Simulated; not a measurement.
# Cu, PBE: a self-consistent calculation at fixed positions

Program: an electronic-structure code (development build), plane waves with its own PAW datasets. The system is an isolated atom, molecule or cluster in a periodic box.

## Input

Lengths are in Å, energies in eV and positions fractional. Keys for the starting density, mixing and convergence are left out.

```yaml
crystal:
  lattice:
    - [6.096082, 0.0, 0.0]
    - [0.0, 7.790231, 0.0]
    - [0.0, 0.0, 9.437707]
  atoms:
    - { symbol: Cu, position: [0.387722, 0.706311, 0.762138] }
kpoints:
  mp_grid: { grid: [1, 1, 1], shift: [0.0, 0.0, 0.0] }
magnetization:
  spin_polarized: false
scf:
  occupations: { method: fermi_dirac }
  lower_state_search: "off"
hamiltonian:
  pseudopotentials: { kind: paw }
  xc: pbe
basis:
  ecutwfc: 420
```

## Result

- Free energy: -6621.6600 eV per cell, -6621.6600 eV per atom (its zero depends on the PAW datasets)
- Energy extrapolated to zero smearing: -6621.5753 eV per cell
- Valence electrons: 19
- k-points at the start of the run: 1
- Spin: not polarised

Electrons near each atom are the smooth valence density's integral over a sphere (radii in Å: Cu 1.40). The spheres may overlap, only waves up to 11 Å⁻¹ are summed, and the values aren't ionic charges.

| Atom | Electrons |
|---|---|
| Cu 1 | 17.89 |

Long-wave Fourier components of the smooth valence density, as its integral over the cell times exp(-iG·r), in electrons:

| h k l | d, Å | Re | Im |
|---|---|---|---|
| 0 0 1 | 9.438 | 1.40 | 18.3 |
| 0 1 0 | 7.790 | -4.91 | 17.4 |
| 1 0 0 | 6.096 | -13.4 | -11.4 |
| 0 1 1 | 6.008 | -17.2 | -3.46 |
| 0 1 -1 | 6.008 | 16.5 | 6.04 |
| 1 0 1 | 5.121 | 10.0 | -13.8 |
| 1 0 -1 | 5.121 | -12.0 | 12.1 |
| 1 1 0 | 4.801 | 14.0 | -9.39 |
| 1 -1 0 | 4.801 | -7.04 | 15.3 |
| 0 0 2 | 4.719 | -16.6 | 2.56 |
| 1 1 1 | 4.279 | 10.2 | 12.9 |
| 1 1 -1 | 4.279 | -8.09 | -14.3 |
| 1 -1 1 | 4.279 | -15.4 | -5.71 |
| 1 -1 -1 | 4.279 | 14.4 | 7.98 |

This state isn't known to be the ground state.
